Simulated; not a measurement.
# Mg2La2O2, PBE: a self-consistent calculation at fixed positions

Program: an electronic-structure code (development build), plane waves with its own PAW datasets. The cell is a known structure type with other elements put in, then strained and with its atoms displaced. It was generated, and needn't be a real material.

## Input

Lengths are in Å, energies in eV and positions fractional. Keys for the starting density, mixing and convergence are left out.

```yaml
crystal:
  lattice:
    - [3.867404, 0.029103, -0.083449]
    - [0.029103, 3.96397, -0.047164]
    - [-0.156019, -0.088179, 7.278382]
  atoms:
    - { symbol: Mg, position: [0.995623, 0.458276, 0.622394] }
    - { symbol: Mg, position: [0.484181, 0.966416, 0.365402] }
    - { symbol: La, position: [0.010567, 0.486477, 0.154806] }
    - { symbol: La, position: [0.463767, 0.008505, 0.831528] }
    - { symbol: O, position: [0.9876, 0.978145, 0.008222] }
    - { symbol: O, position: [0.502986, 0.50412, 0.012592] }
kpoints:
  mp_grid: { grid: [5, 5, 3], shift: [0.5, 0.0, 0.0] }
magnetization:
  spin_polarized: false
scf:
  occupations: { method: fermi_dirac }
  lower_state_search: "off"
hamiltonian:
  pseudopotentials: { kind: paw }
  xc: pbe
basis:
  ecutwfc: 420
```

## Result

- Free energy: -17486.1444 eV per cell, -2914.3574 eV per atom (its zero depends on the PAW datasets)
- Energy extrapolated to zero smearing: -17486.0912 eV per cell
- Valence electrons: 54
- k-points at the start of the run: 38
- Spin: not polarised

Electrons near each atom are the smooth valence density's integral over a sphere (radii in Å: Mg 1.40, La 1.40, O 0.95). The spheres may overlap, only waves up to 11 Å⁻¹ are summed, and the values aren't ionic charges.

| Atom | Electrons |
|---|---|
| Mg 1 | 9.03 |
| Mg 2 | 8.98 |
| La 3 | 8.66 |
| La 4 | 8.46 |
| O 5 | 5.77 |
| O 6 | 5.78 |

Long-wave Fourier components of the smooth valence density, as its integral over the cell times exp(-iG·r), in electrons:

| h k l | d, Å | Re | Im |
|---|---|---|---|
| 0 0 1 | 7.272 | 8.20 | -0.82 |
| 0 1 0 | 3.963 | -0.03 | -0.40 |
| 1 0 0 | 3.864 | 0.25 | -1.77 |
| 0 0 2 | 3.636 | 4.55 | -1.77 |
| 0 1 -1 | 3.515 | -2.58 | 2.59 |
| 1 0 -1 | 3.475 | -0.02 | -2.43 |
| 0 1 1 | 3.446 | 2.37 | -1.18 |
| 1 0 1 | 3.354 | 0.01 | 2.87 |
| 1 1 0 | 2.786 | -11.5 | -3.98 |
| 1 -1 0 | 2.747 | -11.5 | 1.68 |
| 0 1 -2 | 2.711 | 1.72 | -18.7 |
| 1 0 -2 | 2.706 | 0.13 | 20.1 |
| 0 1 2 | 2.648 | -4.60 | 19.6 |
| 1 1 -1 | 2.644 | 13.2 | 3.43 |

This state isn't known to be the ground state.
